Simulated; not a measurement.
# Cs2IAuAg2Cl2, a composed functional: a self-consistent calculation at fixed positions

Program: an electronic-structure code (development build), plane waves with its own PAW datasets. The cell is a crystal's, with a point defect. It was generated, and needn't be a real material.

## Input

Lengths are in Å, energies in eV and positions fractional. Keys for the starting density, mixing and convergence are left out.

```yaml
crystal:
  lattice:
    - [4.573784, -0.012844, 0.061499]
    - [2.307711, -7.474709, -0.062197]
    - [-0.097234, -0.090664, -7.194077]
  atoms:
    - { symbol: Cs, position: [0.410437, 0.232351, 0.281841] }
    - { symbol: Cs, position: [0.595764, 0.798092, 0.777429] }
    - { symbol: I, position: [0.324238, 0.401827, 0.723739] }
    - { symbol: Au, position: [0.741338, 0.591311, 0.258319] }
    - { symbol: Ag, position: [0.889534, 0.245579, 0.717012] }
    - { symbol: Ag, position: [0.109795, 0.776606, 0.260382] }
    - { symbol: Cl, position: [0.975256, 0.00654, 0.507707] }
    - { symbol: Cl, position: [0.017991, 0.991788, 0.980397] }
kpoints:
  mp_grid: { grid: [4, 3, 3], shift: [0.0, 0.0, 0.5] }
magnetization:
  spin_polarized: false
scf:
  occupations: { method: fermi_dirac }
  lower_state_search: "off"
hamiltonian:
  pseudopotentials: { kind: paw }
  xc: { exchange: rpbe, correlation: pbe }
basis:
  ecutwfc: 420
```

## Result

- Free energy: -49414.9388 eV per cell, -6176.8673 eV per atom (its zero depends on the PAW datasets)
- Energy extrapolated to zero smearing: -49414.9387 eV per cell
- Valence electrons: 106
- k-points at the start of the run: 19
- Spin: not polarised

Electrons near each atom are the smooth valence density's integral over a sphere (radii in Å: Cs 1.40, I 1.40, Au 1.40, Ag 1.40, Cl 1.28). The spheres may overlap, only waves up to 11 Å⁻¹ are summed, and the values aren't ionic charges.

| Atom | Electrons |
|---|---|
| Cs 1 | 6.73 |
| Cs 2 | 6.74 |
| I 3 | 15.27 |
| Au 4 | 17.84 |
| Ag 5 | 18.25 |
| Ag 6 | 18.07 |
| Cl 7 | 6.36 |
| Cl 8 | 6.30 |

Long-wave Fourier components of the smooth valence density, as its integral over the cell times exp(-iG·r), in electrons:

| h k l | d, Å | Re | Im |
|---|---|---|---|
| 0 1 0 | 7.466 | -8.31 | 0.17 |
| 0 0 1 | 7.190 | -8.39 | -1.49 |
| 0 1 1 | 5.246 | 39.9 | 7.93 |
| 0 1 -1 | 5.115 | -34.8 | 3.83 |
| 1 1 0 | 4.380 | 15.4 | -0.50 |
| 1 0 0 | 4.365 | 18.7 | 3.81 |
| 1 0 -1 | 3.787 | -3.51 | 3.40 |
| 1 1 -1 | 3.772 | -4.38 | -5.33 |
| 0 2 0 | 3.733 | -17.0 | 4.15 |
| 1 1 1 | 3.710 | 0.21 | 2.02 |
| 1 0 1 | 3.677 | -0.41 | -4.57 |
| 0 0 2 | 3.595 | -50.3 | -2.60 |
| 1 2 0 | 3.378 | 14.4 | -0.32 |
| 1 -1 0 | 3.357 | 12.9 | -5.98 |

This state isn't known to be the ground state.
